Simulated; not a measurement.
# TiS2Li, PBEsol: a self-consistent calculation at fixed positions

Program: an electronic-structure code (development build), plane waves with its own PAW datasets. The cell matches entry 1508368 of the Crystallography Open Database, at 1.005 times its volume per atom.

## Input

Lengths are in Å, energies in eV and positions fractional. Keys for the starting density, mixing and convergence are left out.

```yaml
crystal:
  lattice:
    - [3.41403609, 0.0, 0.0]
    - [-1.70701805, 2.95664402, 0.0]
    - [0.0, 0.0, 5.70916115]
  atoms:
    - { symbol: Ti, position: [0.0, 0.0, 0.0], spin: 1, spin_axis: [1.0, 0.0, 0.0] }
    - { symbol: S, position: [0.3333, 0.6667, 0.25] }
    - { symbol: S, position: [0.6667, 0.3333, 0.75] }
    - { symbol: Li, position: [0.0, 0.0, 0.5] }
kpoints:
  mp_grid: { grid: [6, 6, 3], shift: [0.0, 0.0, 0.5] }
magnetization:
  noncollinear: true
  spin_orbit: false
  spin_spiral: { q: [0.125, 0.0, 0.0] }
scf:
  occupations: { method: fermi_dirac }
hamiltonian:
  pseudopotentials: { kind: paw }
  xc: pbesol
basis:
  ecutwfc: 420
```

## Result

- Free energy: -4452.6475 eV per cell, -1113.1619 eV per atom (its zero depends on the PAW datasets)
- Energy extrapolated to zero smearing: -4452.6156 eV per cell
- Valence electrons: 27
- k-points at the start of the run: 56
- Spin: spinor wavefunctions, with every site's spin moment under 0.01 μB

Electrons near each atom are the smooth valence density's integral over a sphere (radii in Å: Ti 1.40, S 1.32, Li 1.40). The spheres may overlap, only waves up to 11 Å⁻¹ are summed, and the values aren't ionic charges.

| Atom | Electrons |
|---|---|
| Ti 1 | 11.18 |
| S 2 | 5.51 |
| S 3 | 5.51 |
| Li 4 | 3.23 |

Long-wave Fourier components of the smooth valence density, as its integral over the cell times exp(-iG·r), in electrons:

| h k l | d, Å | Re | Im |
|---|---|---|---|
| 0 0 1 | 5.709 | 7.65 | 0.00 |
| 0 1 0 | 2.957 | 6.48 | 0.00 |
| 1 0 0 | 2.957 | 6.48 | 0.00 |
| 1 -1 0 | 2.957 | 6.48 | 0.00 |
| 0 0 2 | 2.855 | 3.89 | 0.00 |
| 0 1 1 | 2.626 | 8.24 | 0.00 |
| 0 1 -1 | 2.626 | 1.23 | 0.00 |
| 1 0 1 | 2.626 | 1.23 | 0.00 |
| 1 0 -1 | 2.626 | 8.24 | 0.00 |
| 1 -1 1 | 2.626 | 8.24 | 0.00 |
| 1 -1 -1 | 2.626 | 1.23 | 0.00 |
| 0 1 2 | 2.054 | 7.38 | 0.00 |
| 0 1 -2 | 2.054 | 7.31 | 0.00 |
| 1 0 2 | 2.054 | 7.31 | 0.00 |

This state isn't known to be the ground state.
